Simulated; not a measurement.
# Se2Eu2, r2SCAN: a self-consistent calculation at fixed positions

Program: an electronic-structure code (development build), plane waves with its own PAW datasets. The cell is a slab in vacuum. It was generated, and needn't be a real material.

## Input

Lengths are in Å, energies in eV and positions fractional. Keys for the starting density, mixing and convergence are left out.

```yaml
crystal:
  lattice:
    - [4.289068, 0.0, 0.0]
    - [2.226908, 3.978773, 0.0]
    - [0.0, 0.0, 22.851561]
  atoms:
    - { symbol: Se, position: [0.634504, 0.605732, 0.042995] }
    - { symbol: Se, position: [0.907974, 0.952725, 0.194116] }
    - { symbol: Eu, position: [0.261878, 0.259297, 0.119128] }
    - { symbol: Eu, position: [0.607761, 0.631021, 0.268955] }
kpoints:
  mp_grid: { grid: [5, 5, 1], shift: [0.5, 0.0, 0.0] }
magnetization:
  spin_polarized: false
scf:
  occupations: { method: gaussian, width: 0.0674 }
hamiltonian:
  pseudopotentials: { kind: paw }
  xc: r2scan
basis:
  ecutwfc: 500
```

## Result

- Free energy: -28507.0698 eV per cell, -7126.7674 eV per atom (its zero depends on the PAW datasets)
- Energy extrapolated to zero smearing: -28507.0540 eV per cell
- Valence electrons: 66
- k-points at the start of the run: 13
- Spin: not polarised

Electrons near each atom are the smooth valence density's integral over a sphere (radii in Å: Se 1.40, Eu 1.40). The spheres may overlap, only waves up to 11 Å⁻¹ are summed, and the values aren't ionic charges.

| Atom | Electrons |
|---|---|
| Se 1 | 14.89 |
| Se 2 | 15.13 |
| Eu 3 | 14.59 |
| Eu 4 | 14.67 |

Long-wave Fourier components of the smooth valence density, as its integral over the cell times exp(-iG·r), in electrons:

| h k l | d, Å | Re | Im |
|---|---|---|---|
| 0 0 1 | 22.852 | 31.2 | -47.1 |
| 0 0 2 | 11.426 | -12.9 | -30.3 |
| 0 0 3 | 7.617 | -6.79 | -1.09 |
| 0 0 4 | 5.713 | 7.80 | -6.99 |
| 0 0 5 | 4.570 | -1.56 | -14.2 |
| 0 1 0 | 3.979 | -6.50 | 8.46 |
| 0 1 1 | 3.920 | 1.12 | -1.04 |
| 0 1 -1 | 3.920 | -11.1 | -0.30 |
| 0 0 6 | 3.809 | -5.74 | -4.41 |
| 1 1 0 | 3.808 | -1.79 | -12.7 |
| 0 1 2 | 3.757 | -16.8 | -8.89 |
| 0 1 -2 | 3.757 | -3.11 | -1.40 |
| 1 1 1 | 3.756 | -9.40 | -7.01 |
| 1 1 -1 | 3.756 | -0.25 | -5.48 |

This state isn't known to be the ground state.
